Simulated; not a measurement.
# K4HgGe2, r2SCAN: a self-consistent calculation at fixed positions

Program: an electronic-structure code (development build), plane waves with its own PAW datasets. The cell is a known structure type with other elements put in, at an estimated volume. It was generated, and needn't be a real material.

## Input

Lengths are in Å, energies in eV and positions fractional. Keys for the starting density, mixing and convergence are left out.

```yaml
crystal:
  lattice:
    - [2.861416, 4.956117, 0.0]
    - [-2.861416, 4.956117, 0.0]
    - [0.0, -3.304075, 9.074517]
  atoms:
    - { symbol: K, position: [0.3891, 0.3891, 0.1673] }
    - { symbol: K, position: [0.6109, 0.6109, 0.8327] }
    - { symbol: Hg, position: [0.0, 0.0, 0.0] }
    - { symbol: Ge, position: [0.0883, 0.0883, 0.2649] }
    - { symbol: Ge, position: [0.9117, 0.9117, 0.7351] }
    - { symbol: K, position: [0.208, 0.208, 0.624] }
    - { symbol: K, position: [0.792, 0.792, 0.376] }
kpoints:
  mp_grid: { grid: [4, 4, 2], shift: [0.5, 0.5, 0.5] }
magnetization:
  spin_polarized: false
scf:
  occupations: { method: fermi_dirac }
  lower_state_search: "off"
hamiltonian:
  pseudopotentials: { kind: paw }
  xc: r2scan
basis:
  ecutwfc: 500
```

## Result

- Free energy: -28603.9655 eV per cell, -4086.2808 eV per atom (its zero depends on the PAW datasets)
- Energy extrapolated to zero smearing: -28603.8914 eV per cell
- Valence electrons: 84
- k-points at the start of the run: 10
- Spin: not polarised

Electrons near each atom are the smooth valence density's integral over a sphere (radii in Å: K 1.40, Hg 1.40, Ge 1.40). The spheres may overlap, only waves up to 11 Å⁻¹ are summed, and the values aren't ionic charges.

| Atom | Electrons |
|---|---|
| K 1 | 7.83 |
| K 2 | 7.83 |
| Hg 3 | 18.77 |
| Ge 4 | 12.90 |
| Ge 5 | 12.90 |
| K 6 | 7.85 |
| K 7 | 7.85 |

Long-wave Fourier components of the smooth valence density, as its integral over the cell times exp(-iG·r), in electrons:

| h k l | d, Å | Re | Im |
|---|---|---|---|
| 0 0 1 | 9.075 | 12.8 | 0.00 |
| 1 0 0 | 4.876 | 30.2 | 0.00 |
| 0 1 0 | 4.876 | 30.2 | 0.00 |
| 1 1 -1 | 4.876 | 30.2 | 0.00 |
| 1 0 -1 | 4.657 | 17.6 | 0.00 |
| 0 1 -1 | 4.657 | 17.6 | 0.00 |
| 1 1 0 | 4.657 | 17.6 | 0.00 |
| 0 0 2 | 4.537 | -13.7 | 0.00 |
| 1 0 1 | 4.006 | -3.99 | 0.00 |
| 1 1 -2 | 4.006 | -4.01 | 0.00 |
| 0 1 1 | 4.006 | -3.99 | 0.00 |
| 1 0 -2 | 3.665 | 16.8 | 0.00 |
| 1 1 1 | 3.665 | 16.8 | 0.00 |
| 0 1 -2 | 3.665 | 16.8 | 0.00 |

This state isn't known to be the ground state.
